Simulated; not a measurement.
# BrH3Ba2, PBE: a self-consistent calculation at fixed positions

Program: an electronic-structure code (development build), plane waves with its own PAW datasets. The cell is a slab in vacuum. It was generated, and needn't be a real material.

## Input

Lengths are in Å, energies in eV and positions fractional. Keys for the starting density, mixing and convergence are left out.

```yaml
crystal:
  lattice:
    - [4.609701, 0.0, 0.0]
    - [0.063907, 7.736713, 0.0]
    - [0.0, 0.0, 14.668705]
  atoms:
    - { symbol: Br, position: [0.410589, 0.504337, 0.223974] }
    - { symbol: H, position: [0.406984, 0.155306, 0.042795] }
    - { symbol: H, position: [0.900768, 0.854619, 0.132853] }
    - { symbol: H, position: [0.407401, 0.014039, 0.218611] }
    - { symbol: Ba, position: [0.387403, 0.807343, 0.043687] }
    - { symbol: Ba, position: [0.92011, 0.200334, 0.126655] }
kpoints:
  mp_grid: { grid: [4, 3, 1], shift: [0.5, 0.5, 0.0] }
magnetization:
  spin_polarized: false
scf:
  occupations: { method: fermi_dirac }
  lower_state_search: "off"
hamiltonian:
  pseudopotentials: { kind: paw }
  xc: pbe
basis:
  ecutwfc: 420
```

## Result

- Free energy: -14732.3388 eV per cell, -2455.3898 eV per atom (its zero depends on the PAW datasets)
- Energy extrapolated to zero smearing: -14732.3337 eV per cell
- Valence electrons: 30
- k-points at the start of the run: 6
- Spin: not polarised

Electrons near each atom are the smooth valence density's integral over a sphere (radii in Å: Br 1.40, H 0.66, Ba 1.40). The spheres may overlap, only waves up to 11 Å⁻¹ are summed, and the values aren't ionic charges.

| Atom | Electrons |
|---|---|
| Br 1 | 6.01 |
| H 2 | 0.62 |
| H 3 | 0.59 |
| H 4 | 0.55 |
| Ba 5 | 7.32 |
| Ba 6 | 7.31 |

Long-wave Fourier components of the smooth valence density, as the integral over the cell of the density times exp(-iG·r), in electrons:

| h k l | d, Å | Re | Im |
|---|---|---|---|
| 0 0 1 | 14.669 | 18.4 | -18.3 |
| 0 1 0 | 7.737 | 1.48 | -0.18 |
| 0 0 2 | 7.334 | 0.42 | -16.2 |
| 0 1 1 | 6.843 | 1.96 | 3.23 |
| 0 1 -1 | 6.843 | 7.26 | -0.49 |
| 0 1 2 | 5.323 | 4.12 | 1.57 |
| 0 1 -2 | 5.323 | 9.33 | 7.30 |
| 0 0 3 | 4.890 | -3.47 | -5.07 |
| 1 0 0 | 4.609 | -4.56 | -4.28 |
| 1 0 1 | 4.397 | -3.74 | -0.30 |
| 1 0 -1 | 4.397 | -0.05 | -4.47 |
| 0 1 3 | 4.133 | 1.82 | -0.48 |
| 0 1 -3 | 4.133 | 1.69 | 12.5 |
| 1 1 0 | 3.974 | 7.34 | -5.11 |

This state isn't known to be the ground state.
